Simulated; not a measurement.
# Ge2V2O6, LDA +U: a self-consistent calculation at fixed positions

Program: an electronic-structure code (development build), plane waves with its own PAW datasets. The cell is a known structure type with other elements put in, at an estimated volume. It was generated, and needn't be a real material.

## Input

Lengths are in Å, energies in eV and positions fractional. Keys for the starting density, mixing and convergence are left out.

```yaml
crystal:
  lattice:
    - [3.6421832, 3.6421832, 0.0]
    - [0.0, 3.6421832, 3.65875623]
    - [3.6421832, 0.0, 3.65875623]
  atoms:
    - { symbol: Ge, position: [0.0, 0.0, 0.0] }
    - { symbol: Ge, position: [0.5, 0.5, 0.5] }
    - { symbol: V, position: [0.25, 0.25, 0.25] }
    - { symbol: V, position: [0.75, 0.75, 0.75] }
    - { symbol: O, position: [0.0, 0.5, 0.5] }
    - { symbol: O, position: [0.5, 0.0, 0.0] }
    - { symbol: O, position: [0.0, 0.0, 0.5] }
    - { symbol: O, position: [0.5, 0.5, 0.0] }
    - { symbol: O, position: [0.0, 0.5, 0.0] }
    - { symbol: O, position: [0.5, 0.0, 0.5] }
kpoints:
  mp_grid: { grid: [4, 4, 4], shift: [0.0, 0.0, 0.0] }
magnetization:
  spin_polarized: true
scf:
  occupations: { method: cold, width: 0.1942 }
hamiltonian:
  pseudopotentials: { kind: paw }
  xc: lda
  hubbard:
    projectors: all-electron-atomic
    sites:
      - { species: V, l: d, u_eff: 6.47 }
      - { species: O, l: p, u_eff: 3.79 }
basis:
  ecutwfc: 420
```

## Result

- Free energy: -17465.0841 eV per cell, -1746.5084 eV per atom (its zero depends on the PAW datasets)
- Energy extrapolated to zero smearing: -17465.0878 eV per cell
- Valence electrons: 90
- k-points at the start of the run: 36 (the crystal's symmetry wasn't imposed)
- Spin: collinear
- Total spin moment of the cell: about -2.0 μB

Electrons near each atom are the smooth valence density's integral over a sphere (radii in Å: Ge 1.40, V 1.40, O 0.95). The spheres may overlap, only waves up to 11 Å⁻¹ are summed, and the values aren't ionic charges. The spin moments are the program's own, from other spheres that don't overlap.

| Atom | Electrons | Spin moment, μB |
|---|---|---|
| Ge 1 | 12.22 | 0.00 |
| Ge 2 | 12.22 | 0.00 |
| V 3 | 14.72 | -0.79 |
| V 4 | 14.73 | -0.80 |
| O 5 | 5.85 | 0.02 |
| O 6 | 5.85 | 0.02 |
| O 7 | 5.86 | 0.03 |
| O 8 | 5.86 | 0.03 |
| O 9 | 5.86 | 0.04 |
| O 10 | 5.86 | 0.04 |

Long-wave Fourier components of the smooth valence density, as its integral over the cell times exp(-iG·r), in electrons:

| h k l | d, Å | Re | Im |
|---|---|---|---|
| 0 1 1 | 3.659 | -7.45 | 0.00 |
| 1 1 0 | 3.642 | -7.43 | 0.00 |
| 1 0 1 | 3.642 | -7.49 | 0.00 |
| 1 0 -1 | 2.581 | 23.8 | 0.00 |
| 1 1 2 | 2.581 | 23.9 | 0.00 |
| 1 2 1 | 2.581 | 23.9 | 0.00 |
| 1 -1 0 | 2.581 | 23.9 | 0.00 |
| 0 1 -1 | 2.575 | 23.8 | 0.00 |
| 2 1 1 | 2.575 | 23.8 | 0.00 |
| 0 2 1 | 2.204 | 0.00 | 0.09 |
| 1 2 2 | 2.204 | 0.00 | -0.09 |
| 2 2 1 | 2.197 | 0.00 | -0.10 |
| 1 0 2 | 2.197 | 0.00 | -0.10 |
| 1 2 0 | 2.197 | 0.00 | 0.10 |

This state isn't known to be the ground state.
